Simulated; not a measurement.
# Te6La, PBE: a self-consistent calculation at fixed positions

Program: an electronic-structure code (development build), plane waves with its own PAW datasets. The system is an isolated atom, molecule or cluster in a periodic box.

## Input

Lengths are in Å, energies in eV and positions fractional. Keys for the starting density, mixing and convergence are left out.

```yaml
crystal:
  lattice:
    - [16.195711, 0.0, 0.0]
    - [0.0, 16.195711, 0.0]
    - [0.0, 0.0, 16.195711]
  atoms:
    - { symbol: Te, position: [0.358246752, 0.632361663, 0.450203849] }
    - { symbol: Te, position: [0.358246752, 0.367638337, 0.549796151] }
    - { symbol: Te, position: [0.5, 0.439246381, 0.311177949] }
    - { symbol: Te, position: [0.5, 0.560753619, 0.688822051] }
    - { symbol: Te, position: [0.641753248, 0.632361663, 0.450203849] }
    - { symbol: Te, position: [0.641753248, 0.367638337, 0.549796151] }
    - { symbol: La, position: [0.5, 0.5, 0.5] }
kpoints:
  mp_grid: { grid: [1, 1, 1], shift: [0.0, 0.0, 0.0] }
magnetization:
  spin_polarized: false
scf:
  occupations: { method: fermi_dirac }
  lower_state_search: "off"
hamiltonian:
  pseudopotentials: { kind: paw }
  xc: pbe
basis:
  ecutwfc: 420
```

## Result

- Free energy: -48123.7180 eV per cell, -6874.8169 eV per atom (its zero depends on the PAW datasets)
- Energy extrapolated to zero smearing: -48123.2607 eV per cell
- Valence electrons: 107
- k-points at the start of the run: 1
- Spin: not polarised

Electrons near each atom are the smooth valence density's integral over a sphere (radii in Å: Te 1.40, La 1.40). The spheres may overlap, only waves up to 11 Å⁻¹ are summed, and the values aren't ionic charges.

| Atom | Electrons |
|---|---|
| Te 1 | 13.87 |
| Te 2 | 13.87 |
| Te 3 | 13.88 |
| Te 4 | 13.88 |
| Te 5 | 13.87 |
| Te 6 | 13.87 |
| La 7 | 8.15 |

Long-wave Fourier components of the smooth valence density, as its integral over the cell times exp(-iG·r), in electrons:

| h k l | d, Å | Re | Im |
|---|---|---|---|
| 0 0 1 | 16.196 | -81.7 | 0.00 |
| 0 1 0 | 16.196 | -81.7 | 0.00 |
| 1 0 0 | 16.196 | -81.1 | 0.00 |
| 0 1 1 | 11.452 | 63.3 | 0.00 |
| 0 1 -1 | 11.452 | 56.5 | 0.00 |
| 1 0 1 | 11.452 | 58.1 | 0.00 |
| 1 0 -1 | 11.452 | 58.1 | 0.00 |
| 1 1 0 | 11.452 | 64.3 | 0.00 |
| 1 -1 0 | 11.452 | 64.3 | 0.00 |
| 1 1 1 | 9.351 | -42.4 | 0.00 |
| 1 1 -1 | 9.351 | -45.9 | 0.00 |
| 1 -1 1 | 9.351 | -45.9 | 0.00 |
| 1 -1 -1 | 9.351 | -42.4 | 0.00 |
| 0 0 2 | 8.098 | 35.7 | 0.00 |

This state isn't known to be the ground state.
